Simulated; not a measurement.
# Ge3Sn4, PBEsol: a self-consistent calculation at fixed positions

Program: an electronic-structure code (development build), plane waves with its own PAW datasets. The cell is a known structure type with other elements put in, at an estimated volume. It was generated, and needn't be a real material.

## Input

Lengths are in Å, energies in eV and positions fractional. Keys for the starting density, mixing and convergence are left out.

```yaml
crystal:
  lattice:
    - [0.669406, -3.953581, 0.0]
    - [0.0, 2.033457, -3.456004]
    - [12.0098, 0.0, 0.0]
  atoms:
    - { symbol: Ge, position: [0.0, 0.0, 0.0] }
    - { symbol: Sn, position: [0.7142, 0.8571, 0.4287] }
    - { symbol: Sn, position: [0.2858, 0.1429, 0.5713] }
    - { symbol: Sn, position: [0.4286, 0.7143, 0.8571] }
    - { symbol: Sn, position: [0.5714, 0.2857, 0.1429] }
    - { symbol: Ge, position: [0.1428, 0.5714, 0.2858] }
    - { symbol: Ge, position: [0.8572, 0.4286, 0.7142] }
kpoints:
  mp_grid: { grid: [5, 5, 2], shift: [0.5, 0.0, 0.0] }
magnetization:
  spin_polarized: false
scf:
  occupations: { method: fermi_dirac, width: 0.0982 }
  lower_state_search: "off"
hamiltonian:
  pseudopotentials: { kind: paw }
  xc: pbesol
basis:
  ecutwfc: 420
```

## Result

- Free energy: -36558.7230 eV per cell, -5222.6747 eV per atom (its zero depends on the PAW datasets)
- Energy extrapolated to zero smearing: -36558.6615 eV per cell
- Valence electrons: 98
- k-points at the start of the run: 18
- Spin: not polarised

Electrons near each atom are the smooth valence density's integral over a sphere (radii in Å: Ge 1.40, Sn 1.40). The spheres may overlap, only waves up to 11 Å⁻¹ are summed, and the values aren't ionic charges.

| Atom | Electrons |
|---|---|
| Ge 1 | 12.76 |
| Sn 2 | 12.29 |
| Sn 3 | 12.29 |
| Sn 4 | 12.19 |
| Sn 5 | 12.19 |
| Ge 6 | 12.78 |
| Ge 7 | 12.78 |

Long-wave Fourier components of the smooth valence density, as its integral over the cell times exp(-iG·r), in electrons:

| h k l | d, Å | Re | Im |
|---|---|---|---|
| 0 0 1 | 11.785 | 0.07 | 0.00 |
| 0 0 2 | 5.892 | -0.47 | 0.00 |
| 0 0 3 | 3.928 | 2.52 | 0.00 |
| 0 1 0 | 3.456 | -1.04 | 0.00 |
| 1 0 1 | 3.456 | -1.04 | 0.00 |
| 1 -1 0 | 3.456 | -1.04 | 0.00 |
| 0 1 1 | 3.408 | 3.00 | 0.00 |
| 1 0 0 | 3.408 | 2.99 | 0.00 |
| 1 -1 1 | 3.408 | 3.00 | 0.00 |
| 0 1 -1 | 3.232 | 0.79 | 0.00 |
| 1 0 2 | 3.232 | 0.78 | 0.00 |
| 1 -1 -1 | 3.232 | 0.79 | 0.00 |
| 0 1 2 | 3.117 | 3.30 | 0.00 |
| 1 0 -1 | 3.117 | 3.33 | 0.00 |

This state isn't known to be the ground state.
